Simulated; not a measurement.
# Cr2Ce2S4O2Li8I4Cl4, PBE: a self-consistent calculation at fixed positions

Program: an electronic-structure code (development build), plane waves with its own PAW datasets. The cell is a stack of two films. It was generated, and needn't be a real material.

## Input

Lengths are in Å, energies in eV and positions fractional. Keys for the starting density, mixing and convergence are left out.

```yaml
crystal:
  lattice:
    - [7.671633, 0.019755, -0.021827]
    - [0.024949, 8.235749, 0.004335]
    - [-0.031772, 0.005854, 11.223443]
  atoms:
    - { symbol: Cr, position: [0.329277, 0.881753, 0.154307] }
    - { symbol: Cr, position: [0.844911, 0.73859, 0.0273] }
    - { symbol: Ce, position: [0.640331, 0.462355, 0.24784] }
    - { symbol: Ce, position: [0.045089, 0.362558, 0.091088] }
    - { symbol: S, position: [0.636555, 0.865032, 0.198066] }
    - { symbol: S, position: [0.038881, 0.946725, 0.121834] }
    - { symbol: O, position: [0.783405, 0.232682, 0.137714] }
    - { symbol: O, position: [0.899236, 0.556673, 0.153694] }
    - { symbol: S, position: [0.379098, 0.193602, 0.180733] }
    - { symbol: S, position: [0.312682, 0.601583, 0.124594] }
    - { symbol: Li, position: [0.350266, 0.88543, 0.489735] }
    - { symbol: Li, position: [0.137561, 0.637028, 0.858917] }
    - { symbol: Li, position: [0.056912, 0.196064, 0.821822] }
    - { symbol: Li, position: [0.247208, 0.426104, 0.528196] }
    - { symbol: Li, position: [0.81956, 0.70118, 0.435412] }
    - { symbol: Li, position: [0.623231, 0.919666, 0.731319] }
    - { symbol: Li, position: [0.565769, 0.377051, 0.774932] }
    - { symbol: Li, position: [0.759133, 0.150396, 0.39434] }
    - { symbol: I, position: [0.154496, 0.149912, 0.407181] }
    - { symbol: I, position: [0.224205, 0.908019, 0.725041] }
    - { symbol: I, position: [0.644869, 0.390305, 0.526448] }
    - { symbol: I, position: [0.752652, 0.65822, 0.847855] }
    - { symbol: Cl, position: [0.170563, 0.646142, 0.400513] }
    - { symbol: Cl, position: [0.229581, 0.404202, 0.744243] }
    - { symbol: Cl, position: [0.641827, 0.909227, 0.517543] }
    - { symbol: Cl, position: [0.73363, 0.146895, 0.832143] }
kpoints:
  mp_grid: { grid: [3, 3, 2], shift: [0.5, 0.5, 0.5] }
magnetization:
  spin_polarized: false
scf:
  occupations: { method: fermi_dirac, width: 0.06 }
  lower_state_search: "off"
hamiltonian:
  pseudopotentials: { kind: paw }
  xc: pbe
basis:
  ecutwfc: 420
```

## Result

- Free energy: -60678.0369 eV per cell, -2333.7706 eV per atom (its zero depends on the PAW datasets)
- Energy extrapolated to zero smearing: -60677.8105 eV per cell
- Valence electrons: 208
- k-points at the start of the run: 9
- Spin: not polarised

Electrons near each atom are the smooth valence density's integral over a sphere (radii in Å: Cr 1.40, Ce 1.40, S 1.32, O 0.95, Li 1.40, I 1.40, Cl 1.28). The spheres may overlap, only waves up to 11 Å⁻¹ are summed, and the values aren't ionic charges.

| Atom | Electrons |
|---|---|
| Cr 1 | 13.10 |
| Cr 2 | 13.38 |
| Ce 3 | 9.24 |
| Ce 4 | 9.44 |
| S 5 | 5.15 |
| S 6 | 5.20 |
| O 7 | 5.46 |
| O 8 | 5.66 |
| S 9 | 5.14 |
| S 10 | 5.27 |
| Li 11 | 2.68 |
| Li 12 | 2.55 |
| Li 13 | 2.53 |
| Li 14 | 2.64 |
| Li 15 | 2.43 |
| Li 16 | 2.68 |
| Li 17 | 2.55 |
| Li 18 | 2.46 |
| I 19 | 15.12 |
| I 20 | 15.14 |
| I 21 | 15.17 |
| I 22 | 15.33 |
| Cl 23 | 6.19 |
| Cl 24 | 6.24 |
| Cl 25 | 6.26 |
| Cl 26 | 6.22 |

Long-wave Fourier components of the smooth valence density, as its integral over the cell times exp(-iG·r), in electrons:

| h k l | d, Å | Re | Im |
|---|---|---|---|
| 0 0 1 | 11.223 | 11.0 | -18.4 |
| 0 1 0 | 8.236 | -4.38 | 10.7 |
| 1 0 0 | 7.671 | 6.88 | 6.54 |
| 0 1 1 | 6.643 | -14.6 | 28.4 |
| 0 1 -1 | 6.636 | 3.97 | 23.5 |
| 1 0 -1 | 6.350 | 24.0 | 16.5 |
| 1 0 1 | 6.317 | 13.5 | 12.5 |
| 1 1 0 | 5.629 | -4.77 | -29.3 |
| 0 0 2 | 5.612 | -7.75 | -16.7 |
| 1 -1 0 | 5.598 | 4.27 | -29.6 |
| 1 1 -1 | 5.039 | -11.1 | 3.00 |
| 1 1 1 | 5.025 | -29.8 | 5.05 |
| 1 -1 -1 | 5.019 | -6.34 | -4.82 |
| 1 -1 1 | 5.000 | 0.60 | 7.86 |

This state isn't known to be the ground state.
